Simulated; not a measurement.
# AuSb2F12, a composed functional: a self-consistent calculation at fixed positions

Program: an electronic-structure code (development build), plane waves with its own PAW datasets. The cell is a known structure type with other elements put in, then strained and with its atoms displaced. It was generated, and needn't be a real material.

## Input

Lengths are in Å, energies in eV and positions fractional. Keys for the starting density, mixing and convergence are left out.

```yaml
crystal:
  lattice:
    - [5.358877, -0.05684, 0.054105]
    - [2.290317, 5.146634, 0.104586]
    - [0.21667, 2.536334, 8.418694]
  atoms:
    - { symbol: Au, position: [0.497025, 0.482823, 0.496476] }
    - { symbol: Sb, position: [0.70424, 0.031814, 0.237564] }
    - { symbol: Sb, position: [0.25457, 0.998249, 0.771172] }
    - { symbol: F, position: [0.374593, 0.219559, 0.21421] }
    - { symbol: F, position: [0.658011, 0.762468, 0.778674] }
    - { symbol: F, position: [0.7854, 0.221407, 0.406525] }
    - { symbol: F, position: [0.242023, 0.779585, 0.654834] }
    - { symbol: F, position: [0.684263, 0.787075, 0.126293] }
    - { symbol: F, position: [0.310195, 0.2221, 0.865492] }
    - { symbol: F, position: [0.804176, 0.266733, 0.053088] }
    - { symbol: F, position: [0.201094, 0.774024, 0.924294] }
    - { symbol: F, position: [0.663773, 0.790405, 0.420457] }
    - { symbol: F, position: [0.31395, 0.215569, 0.584048] }
    - { symbol: F, position: [0.136458, 0.767406, 0.285238] }
    - { symbol: F, position: [0.861869, 0.180597, 0.714719] }
kpoints:
  mp_grid: { grid: [4, 4, 2], shift: [0.5, 0.0, 0.0] }
magnetization:
  spin_polarized: false
scf:
  occupations: { method: fermi_dirac, width: 0.0102 }
  lower_state_search: "off"
hamiltonian:
  pseudopotentials: { kind: paw }
  xc: { exchange: { b88: 0.34, rpbe: 0.66 }, correlation: lyp }
basis:
  ecutwfc: 420
```

## Result

- Free energy: -35870.4004 eV per cell, -2391.3600 eV per atom (its zero depends on the PAW datasets)
- Energy extrapolated to zero smearing: -35870.3982 eV per cell
- Valence electrons: 133
- k-points at the start of the run: 16
- Spin: not polarised

Electrons near each atom are the smooth valence density's integral over a sphere (radii in Å: Au 1.40, Sb 1.40, F 0.96). The spheres may overlap, only waves up to 11 Å⁻¹ are summed, and the values aren't ionic charges.

| Atom | Electrons |
|---|---|
| Au 1 | 17.60 |
| Sb 2 | 14.47 |
| Sb 3 | 15.16 |
| F 4 | 6.91 |
| F 5 | 6.68 |
| F 6 | 6.69 |
| F 7 | 6.79 |
| F 8 | 6.69 |
| F 9 | 6.77 |
| F 10 | 6.64 |
| F 11 | 6.90 |
| F 12 | 6.78 |
| F 13 | 6.82 |
| F 14 | 6.63 |
| F 15 | 6.73 |

Long-wave Fourier components of the smooth valence density, as its integral over the cell times exp(-iG·r), in electrons:

| h k l | d, Å | Re | Im |
|---|---|---|---|
| 0 0 1 | 8.375 | -14.3 | 2.90 |
| 0 1 1 | 4.955 | 13.7 | 5.11 |
| 0 1 0 | 4.927 | 20.7 | -3.06 |
| 1 0 0 | 4.896 | -23.4 | -0.49 |
| 1 1 0 | 4.505 | 13.9 | 0.86 |
| 1 0 -1 | 4.416 | -14.4 | -5.16 |
| 1 1 1 | 4.324 | 14.0 | 0.16 |
| 0 0 2 | 4.188 | -15.0 | 2.17 |
| 1 0 1 | 4.060 | 42.7 | 2.62 |
| 0 1 2 | 3.813 | -41.8 | -5.11 |
| 0 1 -1 | 3.775 | 14.2 | 0.00 |
| 1 1 -1 | 3.687 | -40.5 | -5.75 |
| 1 1 2 | 3.406 | 17.3 | 0.15 |
| 1 0 -2 | 3.345 | -12.7 | 3.73 |

This state isn't known to be the ground state.
